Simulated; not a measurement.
# NdN, r2SCAN: a self-consistent calculation at fixed positions

Program: an electronic-structure code (development build), plane waves with its own PAW datasets. The cell is a known structure type with other elements put in, at an estimated volume. It was generated, and needn't be a real material.

## Input

Lengths are in Å, energies in eV and positions fractional. Keys for the starting density, mixing and convergence are left out.

```yaml
crystal:
  lattice:
    - [0.0, 2.507653, 2.507653]
    - [2.507653, 0.0, 2.507653]
    - [2.507653, 2.507653, 0.0]
  atoms:
    - { symbol: Nd, position: [0.0, 0.0, 0.0] }
    - { symbol: "N", position: [0.5, 0.5, 0.5] }
kpoints:
  mp_grid: { grid: [6, 6, 6], shift: [0.0, 0.0, 0.0] }
magnetization:
  spin_polarized: false
scf:
  occupations: { method: fermi_dirac }
  lower_state_search: standard
hamiltonian:
  pseudopotentials: { kind: paw }
  xc: r2scan
basis:
  ecutwfc: 500
```

## Result

- Free energy: -7730.6623 eV per cell, -3865.3311 eV per atom (its zero depends on the PAW datasets)
- Energy extrapolated to zero smearing: -7730.5304 eV per cell
- Valence electrons: 19
- k-points at the start of the run: 112 (the crystal's symmetry wasn't imposed)
- Spin: not polarised

Electrons near each atom are the smooth valence density's integral over a sphere (radii in Å: Nd 1.40, N 1.02). The spheres may overlap, only waves up to 11 Å⁻¹ are summed, and the values aren't ionic charges.

| Atom | Electrons |
|---|---|
| Nd 1 | 11.62 |
| N 2 | 4.83 |

Long-wave Fourier components of the smooth valence density, as its integral over the cell times exp(-iG·r), in electrons:

| h k l | d, Å | Re | Im |
|---|---|---|---|
| 0 0 1 | 2.896 | 2.82 | 0.00 |
| 0 1 0 | 2.896 | 2.83 | 0.00 |
| 1 0 0 | 2.896 | 2.82 | 0.00 |
| 1 1 1 | 2.896 | 2.82 | 0.00 |
| 0 1 1 | 2.508 | 7.94 | 0.00 |
| 1 0 1 | 2.508 | 7.94 | 0.00 |
| 1 1 0 | 2.508 | 7.94 | 0.00 |
| 1 2 1 | 1.773 | 3.70 | 0.00 |
| 2 1 1 | 1.773 | 3.70 | 0.00 |
| 0 1 -1 | 1.773 | 3.70 | 0.00 |
| 1 0 -1 | 1.773 | 3.70 | 0.00 |
| 1 1 2 | 1.773 | 3.70 | 0.00 |
| 1 -1 0 | 1.773 | 3.70 | 0.00 |
| 0 1 2 | 1.512 | 0.03 | 0.00 |

This state isn't known to be the ground state.
